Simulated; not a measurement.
# FeSnCu2S4, PBE: a self-consistent calculation at fixed positions

Program: an electronic-structure code (development build), plane waves with its own PAW datasets. The cell is strained, with displaced atoms. It was generated, and needn't be a real material.

## Input

Lengths are in Å, energies in eV and positions fractional. Keys for the starting density, mixing and convergence are left out.

```yaml
crystal:
  lattice:
    - [0.003362, 5.532808, 0.0291]
    - [5.557552, 0.003362, 0.02171]
    - [2.759134, 2.739504, -5.411348]
  atoms:
    - { symbol: Fe, position: [0.957746, 0.041079, 0.974219] }
    - { symbol: Sn, position: [0.51514, 0.462473, 0.987567] }
    - { symbol: Cu, position: [0.208917, 0.744543, 0.524021] }
    - { symbol: Cu, position: [0.788135, 0.267498, 0.438355] }
    - { symbol: S, position: [0.341851, 0.34136, 0.750701] }
    - { symbol: S, position: [0.653689, 0.159281, 0.203889] }
    - { symbol: S, position: [0.864701, 0.862997, 0.778915] }
    - { symbol: S, position: [0.130896, 0.658699, 0.233687] }
kpoints:
  mp_grid: { grid: [4, 4, 4], shift: [0.5, 0.0, 0.0] }
magnetization:
  spin_polarized: false
scf:
  occupations: { method: fermi_dirac }
  lower_state_search: "off"
hamiltonian:
  pseudopotentials: { kind: paw }
  xc: pbe
basis:
  ecutwfc: 420
```

## Result

- Free energy: -27362.8344 eV per cell, -3420.3543 eV per atom (its zero depends on the PAW datasets)
- Energy extrapolated to zero smearing: -27362.7053 eV per cell
- Valence electrons: 92
- k-points at the start of the run: 32
- Spin: not polarised

Electrons near each atom are the smooth valence density's integral over a sphere (radii in Å: Fe 1.40, Sn 1.40, Cu 1.40, S 1.32). The spheres may overlap, only waves up to 11 Å⁻¹ are summed, and the values aren't ionic charges.

| Atom | Electrons |
|---|---|
| Fe 1 | 16.04 |
| Sn 2 | 12.60 |
| Cu 3 | 18.43 |
| Cu 4 | 18.39 |
| S 5 | 5.39 |
| S 6 | 5.82 |
| S 7 | 5.51 |
| S 8 | 5.26 |

Long-wave Fourier components of the smooth valence density, as the integral over the cell of the density times exp(-iG·r), in electrons:

| h k l | d, Å | Re | Im |
|---|---|---|---|
| 0 0 1 | 5.436 | -5.02 | -0.60 |
| 0 1 0 | 4.964 | 0.76 | -6.36 |
| 1 0 0 | 4.952 | 11.9 | 4.76 |
| 0 1 1 | 4.933 | -1.70 | -4.77 |
| 1 0 1 | 4.910 | 3.18 | 7.17 |
| 1 1 1 | 3.923 | -9.44 | -0.87 |
| 1 -1 0 | 3.919 | -11.2 | 0.99 |
| 1 1 0 | 3.201 | 48.8 | 11.5 |
| 1 -1 -1 | 3.182 | 45.6 | -12.5 |
| 1 -1 1 | 3.176 | 45.4 | 21.4 |
| 1 1 2 | 3.162 | 48.5 | 1.24 |
| 0 1 -1 | 3.047 | 12.4 | -7.95 |
| 1 0 -1 | 3.046 | -11.5 | 5.04 |
| 0 1 2 | 3.025 | 15.3 | 0.35 |

This state isn't known to be the ground state. Spin polarisation was switched off, and a magnetic state may lie much lower.
